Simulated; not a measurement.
# Mg4Bi4Ca2, r2SCAN: a self-consistent calculation at fixed positions

Program: an electronic-structure code (development build), plane waves with its own PAW datasets. The cell is a known structure type with other elements put in, at an estimated volume, with no exact symmetry. It was generated, and needn't be a real material.

## Input

Lengths are in Å, energies in eV and positions fractional. Keys for the starting density, mixing and convergence are left out.

```yaml
crystal:
  lattice:
    - [7.32000726, 4.26954258, 0.08556364]
    - [-2.44069566, 4.27074419, -0.03800049]
    - [0.10031454, -0.01332825, 8.0417563]
  atoms:
    - { symbol: Mg, position: [0.150435, 0.501641, 0.615755] }
    - { symbol: Mg, position: [0.684993, 0.991755, 0.624866] }
    - { symbol: Mg, position: [0.319778, 0.016592, 0.380823] }
    - { symbol: Mg, position: [0.85163, 0.510126, 0.355855] }
    - { symbol: Bi, position: [0.174776, 0.541166, 0.253605] }
    - { symbol: Bi, position: [0.667775, 0.9817, 0.236678] }
    - { symbol: Bi, position: [0.3139, 0.00896, 0.725868] }
    - { symbol: Bi, position: [0.824391, 0.517387, 0.76136] }
    - { symbol: Ca, position: [0.99533, 0.012042, 0.99261] }
    - { symbol: Ca, position: [0.498098, 0.483772, 0.006491] }
kpoints:
  mp_grid: { grid: [2, 4, 3], shift: [0.5, 0.0, 0.0] }
magnetization:
  spin_polarized: false
scf:
  occupations: { method: cold, width: 0.0214 }
  lower_state_search: "off"
hamiltonian:
  pseudopotentials: { kind: paw }
  xc: r2scan
basis:
  ecutwfc: 500
```

## Result

- Free energy: -60999.3936 eV per cell, -6099.9394 eV per atom (its zero depends on the PAW datasets)
- Energy extrapolated to zero smearing: -60999.3936 eV per cell
- Valence electrons: 120
- k-points at the start of the run: 12
- Spin: not polarised

Electrons near each atom are the smooth valence density's integral over a sphere (radii in Å: Mg 1.40, Bi 1.40, Ca 1.40). The spheres may overlap, only waves up to 11 Å⁻¹ are summed, and the values aren't ionic charges.

| Atom | Electrons |
|---|---|
| Mg 1 | 8.81 |
| Mg 2 | 8.72 |
| Mg 3 | 8.82 |
| Mg 4 | 8.75 |
| Bi 5 | 13.05 |
| Bi 6 | 12.99 |
| Bi 7 | 13.02 |
| Bi 8 | 13.02 |
| Ca 9 | 8.27 |
| Ca 10 | 8.26 |

Long-wave Fourier components of the smooth valence density, as the integral over the cell of the density times exp(-iG·r), in electrons:

| h k l | d, Å | Re | Im |
|---|---|---|---|
| 1 0 0 | 8.473 | 3.64 | -0.49 |
| 0 0 1 | 8.040 | -8.61 | -0.96 |
| 1 0 1 | 5.892 | -2.19 | 6.32 |
| 1 0 -1 | 5.774 | -0.50 | 3.62 |
| 0 1 0 | 4.918 | 0.33 | 3.79 |
| 1 1 0 | 4.270 | -22.9 | 1.76 |
| 1 -1 0 | 4.237 | -19.4 | -2.55 |
| 2 0 0 | 4.236 | -27.2 | -0.64 |
| 0 1 -1 | 4.225 | -4.67 | -2.60 |
| 0 1 1 | 4.167 | 1.09 | 0.41 |
| 0 0 2 | 4.020 | -27.6 | -3.02 |
| 1 -1 1 | 3.785 | 38.4 | 4.84 |
| 2 0 1 | 3.779 | 11.1 | -1.95 |
| 1 1 -1 | 3.777 | 8.02 | 1.03 |

This state isn't known to be the ground state.
